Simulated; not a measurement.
# AuPd, LDA: a self-consistent calculation at fixed positions

Program: an electronic-structure code (development build), plane waves with its own PAW datasets. The cell is a known structure type with other elements put in, at an estimated volume. It was generated, and needn't be a real material.

## Input

Lengths are in Å, energies in eV and positions fractional. Keys for the starting density, mixing and convergence are left out.

```yaml
crystal:
  lattice:
    - [3.15837112, 0.0, 0.0]
    - [0.0, 3.15837112, 0.0]
    - [0.0, 0.0, 3.15837112]
  atoms:
    - { symbol: Au, position: [0.0, 0.0, 0.0] }
    - { symbol: Pd, position: [0.5, 0.5, 0.5], spin: 1, spin_axis: [1.0, 0.0, 0.0] }
kpoints:
  mp_grid: { grid: [6, 6, 6], shift: [0.0, 0.0, 0.0] }
magnetization:
  noncollinear: true
  spin_orbit: false
  spin_spiral: { q: [0.17, 0.207, 0.101] }
scf:
  occupations: { method: fermi_dirac }
hamiltonian:
  pseudopotentials: { kind: paw }
  xc: lda
basis:
  ecutwfc: 420
```

## Result

- Free energy: -19709.6765 eV per cell, -9854.8383 eV per atom (its zero depends on the PAW datasets)
- Energy extrapolated to zero smearing: -19709.6521 eV per cell
- Valence electrons: 37
- k-points at the start of the run: 112
- Spin: spinor wavefunctions, with every site's spin moment under 0.01 μB

Electrons near each atom are the smooth valence density's integral over a sphere (radii in Å: Au 1.40, Pd 1.40). The spheres may overlap, only waves up to 11 Å⁻¹ are summed, and the values aren't ionic charges.

| Atom | Electrons |
|---|---|
| Au 1 | 17.95 |
| Pd 2 | 17.33 |

Long-wave Fourier components of the smooth valence density, as the integral over the cell of the density times exp(-iG·r), in electrons:

| h k l | d, Å | Re | Im |
|---|---|---|---|
| 0 0 1 | 3.158 | 0.12 | 0.00 |
| 0 1 0 | 3.158 | 0.12 | 0.00 |
| 1 0 0 | 3.158 | 0.12 | 0.00 |
| 0 1 1 | 2.233 | 17.0 | 0.00 |
| 0 1 -1 | 2.233 | 17.0 | 0.00 |
| 1 0 1 | 2.233 | 17.0 | 0.00 |
| 1 0 -1 | 2.233 | 17.0 | 0.00 |
| 1 1 0 | 2.233 | 17.0 | 0.00 |
| 1 -1 0 | 2.233 | 17.0 | 0.00 |
| 1 1 1 | 1.823 | -0.41 | 0.00 |
| 1 1 -1 | 1.823 | -0.41 | 0.00 |
| 1 -1 1 | 1.823 | -0.41 | 0.00 |
| 1 -1 -1 | 1.823 | -0.41 | 0.00 |
| 0 0 2 | 1.579 | 9.13 | 0.00 |

This state isn't known to be the ground state.
